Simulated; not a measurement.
# Li2O8P2Ni2, PBE: a self-consistent calculation at fixed positions

Program: an electronic-structure code (development build), plane waves with its own PAW datasets. The cell is strained, with displaced atoms. It was generated, and needn't be a real material.

## Input

Lengths are in Å, energies in eV and positions fractional. Keys for the starting density, mixing and convergence are left out.

```yaml
crystal:
  lattice:
    - [2.686212, 4.050384, -0.001308]
    - [2.649838, -4.026404, -0.009359]
    - [0.012192, -0.006067, -6.107585]
  atoms:
    - { symbol: Li, position: [0.688817, 0.32015, 0.784975] }
    - { symbol: Li, position: [0.312478, 0.652812, 0.249318] }
    - { symbol: O, position: [0.214796, 0.757627, 0.980762] }
    - { symbol: O, position: [0.771538, 0.226043, 0.443993] }
    - { symbol: O, position: [0.771205, 0.262623, 0.03674] }
    - { symbol: O, position: [0.265324, 0.778975, 0.510961] }
    - { symbol: P, position: [0.33083, 0.650735, 0.765787] }
    - { symbol: P, position: [0.642748, 0.35041, 0.248656] }
    - { symbol: O, position: [0.711898, 0.780766, 0.74237] }
    - { symbol: O, position: [0.307851, 0.262885, 0.2122] }
    - { symbol: O, position: [0.751578, 0.686212, 0.245487] }
    - { symbol: O, position: [0.227547, 0.280051, 0.748049] }
    - { symbol: Ni, position: [0.027234, 0.984182, 0.956483], spin: 2.0 }
    - { symbol: Ni, position: [0.013642, 0.999695, 0.487697], spin: 2.0 }
kpoints:
  mp_grid: { grid: [4, 4, 3], shift: [0.5, 0.0, 0.0] }
magnetization:
  spin_polarized: true
scf:
  occupations: { method: fermi_dirac }
hamiltonian:
  pseudopotentials: { kind: paw }
  xc: pbe
basis:
  ecutwfc: 420
```

## Result

- Free energy: -18141.7005 eV per cell, -1295.8357 eV per atom (its zero depends on the PAW datasets)
- Energy extrapolated to zero smearing: -18141.6977 eV per cell
- Valence electrons: 100
- k-points at the start of the run: 24
- Spin: collinear
- Total spin moment of the cell: about 0.0 μB

Electrons near each atom are the smooth valence density's integral over a sphere (radii in Å: Li 1.40, O 0.95, P 1.39, Ni 1.38). The spheres may overlap, only waves up to 11 Å⁻¹ are summed, and the values aren't ionic charges. The spin moments are the program's own, from other spheres that don't overlap.

| Atom | Electrons | Spin moment, μB |
|---|---|---|
| Li 1 | 3.98 | 0.00 |
| Li 2 | 4.33 | 0.00 |
| O 3 | 5.97 | 0.04 |
| O 4 | 5.89 | -0.03 |
| O 5 | 5.94 | 0.03 |
| O 6 | 5.74 | -0.02 |
| P 7 | 7.35 | 0.00 |
| P 8 | 9.85 | 0.00 |
| O 9 | 5.77 | 0.02 |
| O 10 | 5.93 | -0.01 |
| O 11 | 5.96 | -0.02 |
| O 12 | 5.83 | 0.02 |
| Ni 13 | 18.49 | 1.41 |
| Ni 14 | 17.77 | -1.52 |

Long-wave Fourier components of the smooth valence density, as its integral over the cell times exp(-iG·r), in electrons:

| h k l | d, Å | Re | Im |
|---|---|---|---|
| 0 0 1 | 6.107 | 1.68 | 0.94 |
| 1 0 0 | 4.471 | 25.5 | -3.67 |
| 0 1 0 | 4.434 | 24.3 | 0.84 |
| 1 -1 0 | 4.038 | 24.0 | -5.01 |
| 1 0 1 | 3.611 | 4.90 | 2.35 |
| 1 0 -1 | 3.604 | -4.39 | -5.64 |
| 0 1 1 | 3.596 | -7.13 | 5.11 |
| 0 1 -1 | 3.580 | 1.50 | -5.79 |
| 1 -1 -1 | 3.372 | 4.98 | -8.75 |
| 1 -1 1 | 3.365 | -6.02 | -1.13 |
| 0 0 2 | 3.054 | 17.3 | 8.71 |
| 1 1 0 | 2.668 | 31.4 | -2.56 |
| 1 0 2 | 2.524 | 26.9 | 4.72 |
| 0 1 2 | 2.520 | 27.2 | 10.6 |

This state isn't known to be the ground state.
